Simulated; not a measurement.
# AuSnCs2Cl6, r2SCAN with spin-orbit coupling: a self-consistent calculation at fixed positions

Program: an electronic-structure code (development build), plane waves with its own PAW datasets. The cell is a known structure type with other elements put in, at an estimated volume. It was generated, and needn't be a real material.

## Input

Lengths are in Å, energies in eV and positions fractional. Keys for the starting density, mixing and convergence are left out.

```yaml
crystal:
  lattice:
    - [0.0, 7.448138, 0.0]
    - [7.448138, 0.0, 0.0]
    - [3.724069, 3.724069, -5.555827]
  atoms:
    - { symbol: Au, position: [0.0, 0.0, 0.0] }
    - { symbol: Sn, position: [0.5, 0.5, 0.0] }
    - { symbol: Cs, position: [0.75, 0.25, 0.5] }
    - { symbol: Cs, position: [0.25, 0.75, 0.5] }
    - { symbol: Cl, position: [0.285, 0.285, 0.43] }
    - { symbol: Cl, position: [0.715, 0.715, 0.57] }
    - { symbol: Cl, position: [0.22, 0.22, 0.0] }
    - { symbol: Cl, position: [0.22, 0.78, 0.0] }
    - { symbol: Cl, position: [0.78, 0.78, 0.0] }
    - { symbol: Cl, position: [0.78, 0.22, 0.0] }
kpoints:
  mp_grid: { grid: [3, 3, 3], shift: [0.0, 0.0, 0.0] }
magnetization:
  noncollinear: true
  spin_orbit: true
scf:
  occupations: { method: fermi_dirac }
hamiltonian:
  pseudopotentials: { kind: paw_fr }
  xc: r2scan
basis:
  ecutwfc: 500
```

## Result

- Free energy: -37025.2134 eV per cell, -3702.5213 eV per atom (its zero depends on the PAW datasets)
- Energy extrapolated to zero smearing: -37025.1968 eV per cell
- Valence electrons: 93
- k-points at the start of the run: 6
- Spin: spinor wavefunctions, with every site's spin moment under 0.01 μB

Electrons near each atom are the smooth valence density's integral over a sphere (radii in Å: Au 1.40, Sn 1.40, Cs 1.40, Cl 1.28). The spheres may overlap, only waves up to 11 Å⁻¹ are summed, and the values aren't ionic charges.

| Atom | Electrons |
|---|---|
| Au 1 | 18.05 |
| Sn 2 | 12.12 |
| Cs 3 | 6.67 |
| Cs 4 | 6.67 |
| Cl 5 | 6.28 |
| Cl 6 | 6.28 |
| Cl 7 | 6.29 |
| Cl 8 | 6.29 |
| Cl 9 | 6.29 |
| Cl 10 | 6.29 |

Long-wave Fourier components of the smooth valence density, as its integral over the cell times exp(-iG·r), in electrons:

| h k l | d, Å | Re | Im |
|---|---|---|---|
| 0 1 0 | 6.187 | 6.73 | 0.00 |
| 0 1 1 | 6.187 | 6.73 | 0.00 |
| 1 0 0 | 6.187 | 6.73 | 0.00 |
| 1 0 1 | 6.187 | 6.73 | 0.00 |
| 0 0 1 | 5.556 | 27.8 | 0.00 |
| 1 1 1 | 5.267 | 27.3 | 0.00 |
| 1 -1 0 | 5.267 | 27.3 | 0.00 |
| 1 1 0 | 3.822 | 24.4 | 0.00 |
| 1 1 2 | 3.822 | 24.4 | 0.00 |
| 1 -1 1 | 3.822 | 24.4 | 0.00 |
| 1 -1 -1 | 3.822 | 24.4 | 0.00 |
| 0 2 1 | 3.724 | 23.8 | 0.00 |
| 2 0 1 | 3.724 | 23.8 | 0.00 |
| 0 1 2 | 3.316 | 11.8 | 0.00 |

This state isn't known to be the ground state.
